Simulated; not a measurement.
# InAg2Pr, PBE: a self-consistent calculation at fixed positions

Program: an electronic-structure code (development build), plane waves with its own PAW datasets. The cell is a known structure type with other elements put in, then strained and with its atoms displaced. It was generated, and needn't be a real material.

## Input

Lengths are in Å, energies in eV and positions fractional. Keys for the starting density, mixing and convergence are left out.

```yaml
crystal:
  lattice:
    - [0.076375, 3.414887, 3.317895]
    - [3.489118, -0.019912, 3.414182]
    - [3.520061, 3.542118, -0.050855]
  atoms:
    - { symbol: In, position: [0.491487, 0.489004, 0.505315] }
    - { symbol: Ag, position: [0.256244, 0.262095, 0.224426] }
    - { symbol: Ag, position: [0.75098, 0.757169, 0.745386] }
    - { symbol: Pr, position: [0.004113, 0.008959, 0.006156] }
kpoints:
  mp_grid: { grid: [5, 5, 5], shift: [0.0, 0.5, 0.5] }
magnetization:
  spin_polarized: false
scf:
  occupations: { method: fermi_dirac }
  lower_state_search: "off"
hamiltonian:
  pseudopotentials: { kind: paw }
  xc: pbe
basis:
  ecutwfc: 420
```

## Result

- Free energy: -27713.8964 eV per cell, -6928.4741 eV per atom (its zero depends on the PAW datasets)
- Energy extrapolated to zero smearing: -27713.6798 eV per cell
- Valence electrons: 64
- k-points at the start of the run: 63
- Spin: not polarised

Electrons near each atom are the smooth valence density's integral over a sphere (radii in Å: In 1.40, Ag 1.40, Pr 1.40). The spheres may overlap, only waves up to 11 Å⁻¹ are summed, and the values aren't ionic charges.

| Atom | Electrons |
|---|---|
| In 1 | 11.55 |
| Ag 2 | 18.21 |
| Ag 3 | 18.20 |
| Pr 4 | 10.54 |

Long-wave Fourier components of the smooth valence density, as its integral over the cell times exp(-iG·r), in electrons:

| h k l | d, Å | Re | Im |
|---|---|---|---|
| 0 0 1 | 4.060 | 0.45 | 0.19 |
| 0 1 0 | 4.015 | -1.99 | -1.06 |
| 1 1 1 | 3.981 | -2.59 | -1.79 |
| 1 0 0 | 3.866 | -2.10 | -0.68 |
| 1 0 1 | 3.485 | -12.4 | -2.28 |
| 0 1 1 | 3.465 | -12.5 | -1.30 |
| 1 1 0 | 3.389 | -12.5 | 2.76 |
| 1 1 2 | 2.496 | 31.6 | 1.99 |
| 0 1 -1 | 2.484 | 31.4 | -2.75 |
| 1 2 1 | 2.440 | 30.9 | -0.76 |
| 1 -1 0 | 2.420 | 30.7 | 0.81 |
| 1 0 -1 | 2.406 | 30.3 | -1.86 |
| 2 1 1 | 2.379 | 30.0 | 0.08 |
| 1 0 2 | 2.136 | -4.33 | -0.58 |

This state isn't known to be the ground state.
